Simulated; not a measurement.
# Na4HgP2, PBE: a self-consistent calculation at fixed positions

Program: an electronic-structure code (development build), plane waves with its own PAW datasets. The cell is strained, with displaced atoms. It was generated, and needn't be a real material.

## Input

Lengths are in Å, energies in eV and positions fractional. Keys for the starting density, mixing and convergence are left out.

```yaml
crystal:
  lattice:
    - [4.896028, 0.025678, 0.012487]
    - [-2.425776, 4.279625, -0.05329]
    - [0.006325, -2.953652, 8.448826]
  atoms:
    - { symbol: Na, position: [0.250203, 0.422037, 0.606451] }
    - { symbol: Na, position: [0.809193, 0.585502, 0.383186] }
    - { symbol: Hg, position: [0.989365, 0.003434, 0.001669] }
    - { symbol: P, position: [0.075242, 0.162386, 0.282572] }
    - { symbol: P, position: [0.921296, 0.807596, 0.708237] }
    - { symbol: Na, position: [0.408111, 0.819481, 0.197337] }
    - { symbol: Na, position: [0.593476, 0.206732, 0.793744] }
kpoints:
  mp_grid: { grid: [4, 5, 2], shift: [0.5, 0.5, 0.5] }
magnetization:
  spin_polarized: false
scf:
  occupations: { method: fermi_dirac }
  lower_state_search: "off"
hamiltonian:
  pseudopotentials: { kind: paw }
  xc: pbe
basis:
  ecutwfc: 420
```

## Result

- Free energy: -21272.9130 eV per cell, -3038.9876 eV per atom (its zero depends on the PAW datasets)
- Energy extrapolated to zero smearing: -21272.9124 eV per cell
- Valence electrons: 66
- k-points at the start of the run: 20
- Spin: not polarised

Electrons near each atom are the smooth valence density's integral over a sphere (radii in Å: Na 1.40, Hg 1.40, P 1.39). The spheres may overlap, only waves up to 11 Å⁻¹ are summed, and the values aren't ionic charges.

| Atom | Electrons |
|---|---|
| Na 1 | 8.32 |
| Na 2 | 8.32 |
| Hg 3 | 18.71 |
| P 4 | 4.52 |
| P 5 | 4.43 |
| Na 6 | 8.30 |
| Na 7 | 8.29 |

Long-wave Fourier components of the smooth valence density, as its integral over the cell times exp(-iG·r), in electrons:

| h k l | d, Å | Re | Im |
|---|---|---|---|
| 0 0 1 | 8.416 | 8.62 | -0.52 |
| 0 1 -1 | 4.246 | 13.9 | 1.17 |
| 0 0 2 | 4.208 | -0.19 | -1.19 |
| 1 0 0 | 4.208 | 11.3 | 0.67 |
| 1 -1 0 | 4.165 | 13.2 | -0.75 |
| 1 0 -1 | 4.054 | 9.56 | 3.49 |
| 0 1 0 | 4.036 | 10.1 | -0.19 |
| 1 -1 1 | 4.032 | 9.68 | 3.17 |
| 0 1 -2 | 3.586 | 3.39 | 1.02 |
| 1 0 1 | 3.527 | 6.75 | -0.68 |
| 1 -1 -1 | 3.491 | 3.92 | 0.23 |
| 1 0 -2 | 3.272 | 36.0 | -2.89 |
| 1 -1 2 | 3.269 | 36.1 | 1.51 |
| 0 1 1 | 3.235 | 36.3 | -1.56 |

This state isn't known to be the ground state.
